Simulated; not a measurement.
# RbP3Os4, a composed functional: a self-consistent calculation at fixed positions

Program: an electronic-structure code (development build), plane waves with its own PAW datasets. The cell is a known structure type with other elements put in, at an estimated volume. It was generated, and needn't be a real material.

## Input

Lengths are in Å, energies in eV and positions fractional. Keys for the starting density, mixing and convergence are left out.

```yaml
crystal:
  lattice:
    - [4.039796, 0.0, 0.0]
    - [0.0, 4.039796, 0.0]
    - [0.0, 0.0, 10.21751]
  atoms:
    - { symbol: Rb, position: [0.0, 0.0, 0.5] }
    - { symbol: P, position: [0.5, 0.5, 0.27771] }
    - { symbol: P, position: [0.5, 0.5, 0.72229] }
    - { symbol: P, position: [0.0, 0.0, 0.0] }
    - { symbol: Os, position: [0.0, 0.5, 0.15339] }
    - { symbol: Os, position: [0.5, 0.0, 0.15339] }
    - { symbol: Os, position: [0.0, 0.5, 0.84661] }
    - { symbol: Os, position: [0.5, 0.0, 0.84661] }
kpoints:
  mp_grid: { grid: [5, 5, 2], shift: [0.5, 0.5, 0.5] }
magnetization:
  spin_polarized: false
scf:
  occupations: { method: fermi_dirac }
  lower_state_search: "off"
hamiltonian:
  pseudopotentials: { kind: paw }
  xc: { exchange: { pbe: 0.67, rpw86: 0.33 }, correlation: pbe }
basis:
  ecutwfc: 420
```

## Result

- Free energy: -51197.4599 eV per cell, -6399.6825 eV per atom (its zero depends on the PAW datasets)
- Energy extrapolated to zero smearing: -51197.3664 eV per cell
- Valence electrons: 88
- k-points at the start of the run: 6
- Spin: not polarised

Electrons near each atom are the smooth valence density's integral over a sphere (radii in Å: Rb 1.40, P 1.39, Os 1.40). The spheres may overlap, only waves up to 11 Å⁻¹ are summed, and the values aren't ionic charges.

| Atom | Electrons |
|---|---|
| Rb 1 | 7.46 |
| P 2 | 5.04 |
| P 3 | 5.04 |
| P 4 | 5.03 |
| Os 5 | 14.89 |
| Os 6 | 14.89 |
| Os 7 | 14.89 |
| Os 8 | 14.89 |

Long-wave Fourier components of the smooth valence density, as its integral over the cell times exp(-iG·r), in electrons:

| h k l | d, Å | Re | Im |
|---|---|---|---|
| 0 0 1 | 10.217 | 29.3 | 0.00 |
| 0 0 2 | 5.109 | -14.9 | 0.00 |
| 0 1 0 | 4.040 | 2.70 | 0.00 |
| 1 0 0 | 4.040 | 2.70 | 0.00 |
| 0 1 1 | 3.757 | -1.80 | 0.00 |
| 0 1 -1 | 3.757 | -1.80 | 0.00 |
| 1 0 1 | 3.757 | -1.80 | 0.00 |
| 1 0 -1 | 3.757 | -1.80 | 0.00 |
| 0 0 3 | 3.406 | -39.7 | 0.00 |
| 0 1 2 | 3.169 | 10.0 | 0.00 |
| 0 1 -2 | 3.169 | 10.0 | 0.00 |
| 1 0 2 | 3.169 | 10.0 | 0.00 |
| 1 0 -2 | 3.169 | 10.0 | 0.00 |
| 1 1 0 | 2.857 | -25.7 | 0.00 |

This state isn't known to be the ground state.
